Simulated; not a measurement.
# F6AgSnPd3Yb, r2SCAN: a self-consistent calculation at fixed positions

Program: an electronic-structure code (development build), plane waves with its own PAW datasets. The cell is a stack of two films. It was generated, and needn't be a real material.

## Input

Lengths are in Å, energies in eV and positions fractional. Keys for the starting density, mixing and convergence are left out.

```yaml
crystal:
  lattice:
    - [5.499212, -0.04086, -0.043692]
    - [-2.653588, -4.678013, 0.037708]
    - [-0.062654, -0.027028, 7.803304]
  atoms:
    - { symbol: F, position: [0.96786, 0.61074, 0.217371] }
    - { symbol: F, position: [0.92962, 0.957582, 0.500392] }
    - { symbol: F, position: [0.573275, 0.966163, 0.172679] }
    - { symbol: F, position: [0.368069, 0.636447, 0.530536] }
    - { symbol: F, position: [0.263138, 0.268178, 0.207456] }
    - { symbol: F, position: [0.667653, 0.344526, 0.50497] }
    - { symbol: Ag, position: [0.971966, 0.302889, 0.35245] }
    - { symbol: Sn, position: [0.2512, 0.931716, 0.04929] }
    - { symbol: Pd, position: [0.971946, 0.975251, 0.783329] }
    - { symbol: Pd, position: [0.528862, 0.00479, 0.795621] }
    - { symbol: Pd, position: [0.99343, 0.49108, 0.771856] }
    - { symbol: Yb, position: [0.521177, 0.518878, 0.767917] }
kpoints:
  mp_grid: { grid: [4, 4, 3], shift: [0.5, 0.0, 0.0] }
magnetization:
  spin_polarized: false
scf:
  occupations: { method: fermi_dirac }
  lower_state_search: standard
hamiltonian:
  pseudopotentials: { kind: paw }
  xc: r2scan
basis:
  ecutwfc: 500
```

## Result

- Free energy: -53262.3550 eV per cell, -4438.5296 eV per atom (its zero depends on the PAW datasets)
- Energy extrapolated to zero smearing: -53262.1769 eV per cell
- Valence electrons: 153
- k-points at the start of the run: 24
- Spin: not polarised

Electrons near each atom are the smooth valence density's integral over a sphere (radii in Å: F 0.96, Ag 1.40, Sn 1.40, Pd 1.40, Yb 1.40). The spheres may overlap, only waves up to 11 Å⁻¹ are summed, and the values aren't ionic charges.

| Atom | Electrons |
|---|---|
| F 1 | 6.73 |
| F 2 | 6.65 |
| F 3 | 6.73 |
| F 4 | 6.67 |
| F 5 | 6.70 |
| F 6 | 6.64 |
| Ag 7 | 18.08 |
| Sn 8 | 12.42 |
| Pd 9 | 17.46 |
| Pd 10 | 17.50 |
| Pd 11 | 17.29 |
| Yb 12 | 22.23 |

Long-wave Fourier components of the smooth valence density, as its integral over the cell times exp(-iG·r), in electrons:

| h k l | d, Å | Re | Im |
|---|---|---|---|
| 0 0 1 | 7.802 | 0.33 | 35.5 |
| 1 0 0 | 4.803 | 8.80 | 2.03 |
| 0 1 0 | 4.697 | -1.43 | -6.59 |
| 1 -1 0 | 4.688 | -6.85 | 7.46 |
| 1 0 -1 | 4.109 | 0.52 | 4.54 |
| 1 0 1 | 4.071 | -20.1 | -30.4 |
| 1 -1 -1 | 4.049 | -7.95 | -30.4 |
| 0 1 1 | 4.037 | 2.74 | 6.13 |
| 0 1 -1 | 4.012 | 32.2 | 16.6 |
| 1 -1 1 | 3.988 | -1.21 | -2.14 |
| 0 0 2 | 3.901 | -48.0 | 16.7 |
| 1 0 -2 | 3.044 | 8.30 | -21.7 |
| 1 -1 -2 | 3.025 | 8.99 | -5.24 |
| 1 0 2 | 3.013 | -13.4 | 5.67 |

This state isn't known to be the ground state.
